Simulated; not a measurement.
# BaNi2Sb2, a composed functional: a self-consistent calculation at fixed positions

Program: an electronic-structure code (development build), plane waves with its own PAW datasets. The cell is a known structure type with other elements put in, then strained and with its atoms displaced. It was generated, and needn't be a real material.

## Input

Lengths are in Å, energies in eV and positions fractional. Keys for the starting density, mixing and convergence are left out.

```yaml
crystal:
  lattice:
    - [-0.136598, 4.587314, 0.043998]
    - [4.676507, -0.136598, -0.167874]
    - [2.491366, 2.167328, -6.084376]
  atoms:
    - { symbol: Ba, position: [0.950696, 0.986959, 0.017209] }
    - { symbol: Ni, position: [0.699479, 0.248014, 0.490692], spin: 2.0 }
    - { symbol: Ni, position: [0.344068, 0.747531, 0.470954], spin: 2.0 }
    - { symbol: Sb, position: [0.372208, 0.320263, 0.325901] }
    - { symbol: Sb, position: [0.625784, 0.671598, 0.700272] }
kpoints:
  mp_grid: { grid: [3, 3, 2], shift: [0, 0, 0] }
magnetization:
  spin_polarized: true
scf:
  occupations: { method: cold, width: 0.2278 }
hamiltonian:
  pseudopotentials: { kind: paw }
  xc:
    exchange: pbe
    correlation: pbe
    exx: { coeff: 0.318, omega: 0.117 }
basis:
  ecutwfc: 420
```

## Result

The hybrid ran on the mesh above. Its free energy and density were then corrected to a 4×4×3 mesh, by adding the change that a PBE run showed between the two meshes.

- Free energy: -30611.3145 eV per cell, -6122.2629 eV per atom (its zero depends on the PAW datasets)
- Valence electrons: 76
- k-points at the start of the run: 10
- Spin: collinear
- Total spin moment of the cell: about 0.1 μB

Electrons near each atom are the smooth valence density's integral over a sphere (radii in Å: Ba 1.40, Ni 1.38, Sb 1.40). The spheres may overlap, only waves up to 11 Å⁻¹ are summed, and the values aren't ionic charges. The spin moments are the program's own, from other spheres that don't overlap.

| Atom | Electrons | Spin moment, μB |
|---|---|---|
| Ba 1 | 7.31 | 0.00 |
| Ni 2 | 17.95 | 0.02 |
| Ni 3 | 17.84 | 0.03 |
| Sb 4 | 13.43 | 0.00 |
| Sb 5 | 13.19 | 0.01 |

Long-wave Fourier components of the smooth valence density, as its integral over the cell times exp(-iG·r), in electrons:

| h k l | d, Å | Re | Im |
|---|---|---|---|
| 0 0 1 | 6.010 | -35.8 | -3.99 |
| 0 1 1 | 4.455 | -7.22 | 0.94 |
| 1 0 0 | 4.304 | -24.1 | 3.51 |
| 1 0 1 | 4.258 | 8.62 | 1.59 |
| 0 1 0 | 4.245 | -4.68 | 0.20 |
| 1 -1 0 | 3.366 | -3.10 | 4.47 |
| 1 1 1 | 3.176 | -3.97 | 0.15 |
| 0 1 2 | 3.152 | 17.6 | -3.81 |
| 1 0 -1 | 3.040 | 32.9 | -0.61 |
| 1 -1 -1 | 3.020 | 24.8 | -5.39 |
| 0 0 2 | 3.005 | 17.2 | 7.86 |
| 1 0 2 | 2.992 | 11.8 | -3.40 |
| 0 1 -1 | 2.936 | 18.8 | 2.66 |
| 1 -1 1 | 2.860 | 16.9 | 0.72 |

This state isn't known to be the ground state.
